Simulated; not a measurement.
# Ru2N2, PBE +U: a self-consistent calculation at fixed positions

Program: an electronic-structure code (development build), plane waves with its own PAW datasets. The cell is a known structure type with other elements put in, at an estimated volume. It was generated, and needn't be a real material.

## Input

Lengths are in Å, energies in eV and positions fractional. Keys for the starting density, mixing and convergence are left out.

```yaml
crystal:
  lattice:
    - [2.35344959, 2.35344959, 0.0]
    - [-2.35344959, 2.35344959, 0.0]
    - [0.0, 0.0, 4.70689917]
  atoms:
    - { symbol: Ru, position: [0.0, 0.0, 0.0], spin: 5.0 }
    - { symbol: Ru, position: [0.5, 0.5, 0.5], spin: 5.0 }
    - { symbol: "N", position: [0.5, 0.0, 0.25] }
    - { symbol: "N", position: [0.0, 0.5, 0.75] }
kpoints:
  mp_grid: { grid: [5, 5, 4], shift: [0.5, 0.5, 0.0] }
magnetization:
  spin_polarized: true
scf:
  occupations: { method: fermi_dirac }
hamiltonian:
  pseudopotentials: { kind: paw }
  xc: pbe
  hubbard:
    projectors: all-electron-ortho-atomic
    sites: [{ species: Ru, l: d, u_eff: 2.71 }]
basis:
  ecutwfc: 420
```

## Result

- Free energy: -12518.9298 eV per cell, -3129.7324 eV per atom (its zero depends on the PAW datasets)
- Energy extrapolated to zero smearing: -12518.8982 eV per cell
- Valence electrons: 42
- k-points at the start of the run: 18
- Spin: collinear, with every site's spin moment under 0.01 μB

Electrons near each atom are the smooth valence density's integral over a sphere (radii in Å: Ru 1.40, N 1.02). The spheres may overlap, only waves up to 11 Å⁻¹ are summed, and the values aren't ionic charges.

| Atom | Electrons |
|---|---|
| Ru 1 | 15.37 |
| Ru 2 | 15.37 |
| N 3 | 4.89 |
| N 4 | 4.89 |

Long-wave Fourier components of the smooth valence density, as its integral over the cell times exp(-iG·r), in electrons:

| h k l | d, Å | Re | Im |
|---|---|---|---|
| 0 1 1 | 2.717 | 17.4 | -6.15 |
| 0 1 -1 | 2.717 | 17.4 | 6.15 |
| 1 0 1 | 2.717 | 17.4 | 6.15 |
| 1 0 -1 | 2.717 | 17.4 | -6.15 |
| 1 1 0 | 2.353 | 9.71 | 0.00 |
| 1 -1 0 | 2.353 | 9.71 | 0.00 |
| 0 0 2 | 2.353 | 9.72 | 0.00 |
| 0 2 0 | 1.664 | 10.8 | 0.00 |
| 2 0 0 | 1.664 | 10.8 | 0.00 |
| 1 1 2 | 1.664 | 10.8 | 0.00 |
| 1 1 -2 | 1.664 | 10.8 | 0.00 |
| 1 -1 2 | 1.664 | 10.8 | 0.00 |
| 1 -1 -2 | 1.664 | 10.8 | 0.00 |
| 1 2 1 | 1.419 | 5.33 | 1.61 |

This state isn't known to be the ground state.
